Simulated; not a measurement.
# Nb4O5BrK, a composed functional: a self-consistent calculation at fixed positions

Program: an electronic-structure code (development build), plane waves with its own PAW datasets. The cell is a known structure type with other elements put in, at an estimated volume. It was generated, and needn't be a real material.

## Input

Lengths are in Å, energies in eV and positions fractional. Keys for the starting density, mixing and convergence are left out.

```yaml
crystal:
  lattice:
    - [4.32389687, 0.0, 0.0]
    - [0.0, 4.32389687, 0.0]
    - [0.0, 0.0, 8.71751695]
  atoms:
    - { symbol: Nb, position: [0.5, 0.0, 0.0] }
    - { symbol: Nb, position: [0.0, 0.5, 0.0] }
    - { symbol: O, position: [0.0, 0.0, 0.0] }
    - { symbol: Nb, position: [0.5, 0.5, 0.2396] }
    - { symbol: Nb, position: [0.5, 0.5, 0.7604] }
    - { symbol: Br, position: [0.5, 0.5, 0.5] }
    - { symbol: O, position: [0.0, 0.5, 0.252] }
    - { symbol: O, position: [0.5, 0.0, 0.252] }
    - { symbol: O, position: [0.0, 0.5, 0.748] }
    - { symbol: O, position: [0.5, 0.0, 0.748] }
    - { symbol: K, position: [0.0, 0.0, 0.5] }
kpoints:
  mp_grid: { grid: [4, 4, 2], shift: [0.5, 0.5, 0.5] }
magnetization:
  spin_polarized: false
scf:
  occupations: { method: fermi_dirac, width: 0.0142 }
  lower_state_search: "off"
hamiltonian:
  pseudopotentials: { kind: paw }
  xc: { exchange: { rpw86: 0.8, pbe: 0.2 }, correlation: lyp }
basis:
  ecutwfc: 420
```

## Result

- Free energy: -25565.9477 eV per cell, -2324.1771 eV per atom (its zero depends on the PAW datasets)
- Energy extrapolated to zero smearing: -25565.9477 eV per cell
- Valence electrons: 98
- k-points at the start of the run: 3
- Spin: not polarised

Electrons near each atom are the smooth valence density's integral over a sphere (radii in Å: Nb 1.40, O 0.95, Br 1.40, K 1.40). The spheres may overlap, only waves up to 11 Å⁻¹ are summed, and the values aren't ionic charges.

| Atom | Electrons |
|---|---|
| Nb 1 | 11.42 |
| Nb 2 | 11.42 |
| O 3 | 5.76 |
| Nb 4 | 11.54 |
| Nb 5 | 11.54 |
| Br 6 | 6.69 |
| O 7 | 5.68 |
| O 8 | 5.68 |
| O 9 | 5.68 |
| O 10 | 5.68 |
| K 11 | 7.88 |

Long-wave Fourier components of the smooth valence density, as its integral over the cell times exp(-iG·r), in electrons:

| h k l | d, Å | Re | Im |
|---|---|---|---|
| 0 0 1 | 8.717 | 16.3 | 0.00 |
| 0 0 2 | 4.359 | -4.32 | 0.00 |
| 0 1 0 | 4.324 | -11.3 | 0.00 |
| 1 0 0 | 4.324 | -11.3 | 0.00 |
| 0 1 1 | 3.874 | 1.62 | 0.00 |
| 0 1 -1 | 3.874 | 1.62 | 0.00 |
| 1 0 1 | 3.874 | 1.62 | 0.00 |
| 1 0 -1 | 3.874 | 1.62 | 0.00 |
| 0 1 2 | 3.070 | 19.9 | 0.00 |
| 0 1 -2 | 3.070 | 19.9 | 0.00 |
| 1 0 2 | 3.070 | 19.9 | 0.00 |
| 1 0 -2 | 3.070 | 19.9 | 0.00 |
| 1 1 0 | 3.058 | -5.27 | 0.00 |
| 1 -1 0 | 3.058 | -5.27 | 0.00 |

This state isn't known to be the ground state.
